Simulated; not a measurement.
# Os4P8, PBE: a self-consistent calculation at fixed positions

Program: an electronic-structure code (development build), plane waves with its own PAW datasets. The cell is strained, with displaced atoms. It was generated, and needn't be a real material.

## Input

Lengths are in Å, energies in eV and positions fractional. Keys for the starting density, mixing and convergence are left out.

```yaml
crystal:
  lattice:
    - [5.131149, 0.179257, -0.157842]
    - [0.116931, 5.78717, 3.007243]
    - [-0.180316, 0.05309, 5.907109]
  atoms:
    - { symbol: Os, position: [0.989515, 0.016433, 0.985678] }
    - { symbol: Os, position: [0.971136, 0.996807, 0.519275] }
    - { symbol: Os, position: [0.511356, 0.478531, 0.019049] }
    - { symbol: Os, position: [0.497657, 0.501473, 0.498072] }
    - { symbol: P, position: [0.174683, 0.354297, 0.337329] }
    - { symbol: P, position: [0.126923, 0.371004, 0.81169] }
    - { symbol: P, position: [0.843818, 0.633673, 0.173632] }
    - { symbol: P, position: [0.83615, 0.644948, 0.66859] }
    - { symbol: P, position: [0.678676, 0.146543, 0.201211] }
    - { symbol: P, position: [0.668527, 0.137292, 0.686007] }
    - { symbol: P, position: [0.328081, 0.820468, 0.350453] }
    - { symbol: P, position: [0.333352, 0.876644, 0.819014] }
kpoints:
  mp_grid: { grid: [4, 3, 4], shift: [0.0, 0.5, 0.0] }
magnetization:
  spin_polarized: false
scf:
  occupations: { method: fermi_dirac }
  lower_state_search: "off"
hamiltonian:
  pseudopotentials: { kind: paw }
  xc: pbe
basis:
  ecutwfc: 420
```

## Result

- Free energy: -51584.8798 eV per cell, -4298.7400 eV per atom (its zero depends on the PAW datasets)
- Energy extrapolated to zero smearing: -51584.8522 eV per cell
- Valence electrons: 104
- k-points at the start of the run: 26
- Spin: not polarised

Electrons near each atom are the smooth valence density's integral over a sphere (radii in Å: Os 1.40, P 1.39). The spheres may overlap, only waves up to 11 Å⁻¹ are summed, and the values aren't ionic charges.

| Atom | Electrons |
|---|---|
| Os 1 | 15.49 |
| Os 2 | 15.67 |
| Os 3 | 15.40 |
| Os 4 | 15.70 |
| P 5 | 5.00 |
| P 6 | 5.10 |
| P 7 | 4.91 |
| P 8 | 5.27 |
| P 9 | 5.71 |
| P 10 | 5.56 |
| P 11 | 5.40 |
| P 12 | 4.95 |

Long-wave Fourier components of the smooth valence density, as the integral over the cell of the density times exp(-iG·r), in electrons:

| h k l | d, Å | Re | Im |
|---|---|---|---|
| 0 1 0 | 5.749 | -0.55 | -2.61 |
| 0 1 1 | 5.294 | 0.15 | 1.62 |
| 0 0 1 | 5.202 | -1.53 | 1.45 |
| 1 0 0 | 5.114 | 0.89 | 4.37 |
| 1 1 0 | 3.965 | 39.1 | 2.58 |
| 1 0 -1 | 3.817 | 0.88 | -3.83 |
| 1 -1 -1 | 3.721 | 0.09 | -3.29 |
| 1 -1 0 | 3.692 | 35.7 | 2.12 |
| 1 1 1 | 3.637 | 0.66 | -2.54 |
| 1 0 1 | 3.498 | 0.48 | 4.14 |
| 0 2 1 | 3.246 | 0.06 | 2.52 |
| 0 1 -1 | 3.182 | 0.30 | -6.68 |
| 0 1 2 | 2.949 | -0.21 | 0.68 |
| 0 2 0 | 2.874 | 31.3 | 0.35 |

This state isn't known to be the ground state.
